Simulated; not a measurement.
# Tm2Fe4O8, r2SCAN: a self-consistent calculation at fixed positions

Program: an electronic-structure code (development build), plane waves with its own PAW datasets. The cell is a slab in vacuum. It was generated, and needn't be a real material.

## Input

Lengths are in Å, energies in eV and positions fractional. Keys for the starting density, mixing and convergence are left out.

```yaml
crystal:
  lattice:
    - [6.390321, 0.0, 0.0]
    - [0.290443, -8.885553, 0.0]
    - [0.0, 0.0, 10.718668]
  atoms:
    - { symbol: Tm, position: [0.378282, 0.25816, 0.072261] }
    - { symbol: Tm, position: [0.849098, 0.003677, 0.078353] }
    - { symbol: Fe, position: [0.087752, 0.615884, 0.074799] }
    - { symbol: Fe, position: [0.621904, 0.604531, 0.074778] }
    - { symbol: Fe, position: [0.868137, 0.350347, 0.22155] }
    - { symbol: Fe, position: [0.348552, 0.867401, 0.216271] }
    - { symbol: O, position: [0.656976, 0.383144, 0.058906] }
    - { symbol: O, position: [0.127367, 0.848397, 0.063307] }
    - { symbol: O, position: [0.375042, 0.097155, 0.232355] }
    - { symbol: O, position: [0.88622, 0.129873, 0.228523] }
    - { symbol: O, position: [0.090561, 0.366802, 0.06386] }
    - { symbol: O, position: [0.5823, 0.825499, 0.069205] }
    - { symbol: O, position: [0.845079, 0.596718, 0.197299] }
    - { symbol: O, position: [0.369528, 0.632968, 0.184192] }
kpoints:
  mp_grid: { grid: [3, 2, 1], shift: [0.0, 0.0, 0.0] }
magnetization:
  spin_polarized: false
scf:
  occupations: { method: fermi_dirac, width: 0.0385 }
  lower_state_search: standard
hamiltonian:
  pseudopotentials: { kind: paw }
  xc: r2scan
basis:
  ecutwfc: 500
```

## Result

- Free energy: -48321.5406 eV per cell, -3451.5386 eV per atom (its zero depends on the PAW datasets)
- Energy extrapolated to zero smearing: -48321.4114 eV per cell
- Valence electrons: 158
- k-points at the start of the run: 4
- Spin: not polarised

Electrons near each atom are the smooth valence density's integral over a sphere (radii in Å: Tm 1.40, Fe 1.40, O 0.95). The spheres may overlap, only waves up to 11 Å⁻¹ are summed, and the values aren't ionic charges.

| Atom | Electrons |
|---|---|
| Tm 1 | 21.06 |
| Tm 2 | 21.04 |
| Fe 3 | 15.23 |
| Fe 4 | 15.79 |
| Fe 5 | 15.18 |
| Fe 6 | 15.13 |
| O 7 | 5.62 |
| O 8 | 5.56 |
| O 9 | 5.50 |
| O 10 | 5.63 |
| O 11 | 5.60 |
| O 12 | 5.55 |
| O 13 | 5.53 |
| O 14 | 5.50 |

Long-wave Fourier components of the smooth valence density, as the integral over the cell of the density times exp(-iG·r), in electrons:

| h k l | d, Å | Re | Im |
|---|---|---|---|
| 0 0 1 | 10.719 | 100 | -96.6 |
| 0 1 0 | 8.886 | -3.75 | -1.87 |
| 0 1 1 | 6.841 | -8.09 | 0.85 |
| 0 1 -1 | 6.841 | -4.91 | 1.64 |
| 1 0 0 | 6.387 | 0.78 | 4.43 |
| 1 0 1 | 5.487 | 1.41 | 2.40 |
| 1 0 -1 | 5.487 | -2.80 | 4.99 |
| 0 0 2 | 5.359 | 10.2 | -92.1 |
| 1 1 0 | 5.268 | 3.94 | -5.97 |
| 1 -1 0 | 5.108 | -5.87 | -1.15 |
| 1 1 1 | 4.728 | -18.0 | 10.4 |
| 1 1 -1 | 4.728 | 17.8 | 19.8 |
| 1 -1 1 | 4.611 | 14.1 | 16.0 |
| 1 -1 -1 | 4.611 | 13.8 | -17.8 |

This state isn't known to be the ground state. Spin polarisation was switched off, and a magnetic state may lie much lower.
